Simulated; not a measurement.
# Sn4Ta4Pt4, a composed functional: a self-consistent calculation at fixed positions

Program: an electronic-structure code (development build), plane waves with its own PAW datasets. The cell is a known structure type with other elements put in, then strained and with its atoms displaced. It was generated, and needn't be a real material.

## Input

Lengths are in Å, energies in eV and positions fractional. Keys for the starting density, mixing and convergence are left out.

```yaml
crystal:
  lattice:
    - [6.971287, 0.109871, -0.056556]
    - [0.118011, 7.335736, -0.085066]
    - [-0.035074, -0.049116, 4.271007]
  atoms:
    - { symbol: Sn, position: [0.830832, 0.896235, 0.770689] }
    - { symbol: Sn, position: [0.190564, 0.07144, 0.249802] }
    - { symbol: Sn, position: [0.675027, 0.418324, 0.290456] }
    - { symbol: Sn, position: [0.329106, 0.583087, 0.776264] }
    - { symbol: Ta, position: [0.491597, 0.191444, 0.820289] }
    - { symbol: Ta, position: [0.46596, 0.803765, 0.280156] }
    - { symbol: Ta, position: [0.017216, 0.680534, 0.304951] }
    - { symbol: Ta, position: [0.973786, 0.281136, 0.765485] }
    - { symbol: Pt, position: [0.694813, 0.593286, 0.733161] }
    - { symbol: Pt, position: [0.306568, 0.400861, 0.282182] }
    - { symbol: Pt, position: [0.802565, 0.073061, 0.313109] }
    - { symbol: Pt, position: [0.191184, 0.881834, 0.76571] }
kpoints:
  mp_grid: { grid: [3, 3, 4], shift: [0.5, 0.5, 0.0] }
magnetization:
  spin_polarized: false
scf:
  occupations: { method: fermi_dirac }
  lower_state_search: "off"
hamiltonian:
  pseudopotentials: { kind: paw }
  xc: { exchange: r2scan, correlation: pbesol }
basis:
  ecutwfc: 500
```

## Result

- Free energy: -114215.8908 eV per cell, -9517.9909 eV per atom (its zero depends on the PAW datasets)
- Energy extrapolated to zero smearing: -114215.7771 eV per cell
- Valence electrons: 180
- k-points at the start of the run: 19
- Spin: not polarised

Electrons near each atom are the smooth valence density's integral over a sphere (radii in Å: Sn 1.40, Ta 1.40, Pt 1.40). The spheres may overlap, only waves up to 11 Å⁻¹ are summed, and the values aren't ionic charges.

| Atom | Electrons |
|---|---|
| Sn 1 | 12.90 |
| Sn 2 | 12.76 |
| Sn 3 | 12.84 |
| Sn 4 | 12.92 |
| Ta 5 | 10.91 |
| Ta 6 | 11.04 |
| Ta 7 | 10.99 |
| Ta 8 | 10.90 |
| Pt 9 | 17.57 |
| Pt 10 | 17.44 |
| Pt 11 | 17.39 |
| Pt 12 | 17.61 |

Long-wave Fourier components of the smooth valence density, as its integral over the cell times exp(-iG·r), in electrons:

| h k l | d, Å | Re | Im |
|---|---|---|---|
| 0 1 0 | 7.332 | 0.12 | 4.88 |
| 1 0 0 | 6.968 | -1.00 | -2.64 |
| 1 1 0 | 5.132 | 24.3 | 2.06 |
| 1 -1 0 | 4.973 | 17.7 | -2.97 |
| 0 0 1 | 4.270 | -7.88 | 1.05 |
| 0 1 -1 | 3.727 | 21.7 | -0.23 |
| 1 0 -1 | 3.667 | 2.06 | -9.10 |
| 0 2 0 | 3.666 | 11.3 | 1.12 |
| 0 1 1 | 3.654 | -15.2 | -2.61 |
| 1 0 1 | 3.615 | -7.56 | -4.08 |
| 2 0 0 | 3.484 | -30.6 | 6.14 |
| 1 1 -1 | 3.328 | -11.9 | -3.55 |
| 1 2 0 | 3.287 | 11.4 | 5.10 |
| 1 -1 1 | 3.246 | 7.27 | -2.05 |

This state isn't known to be the ground state.
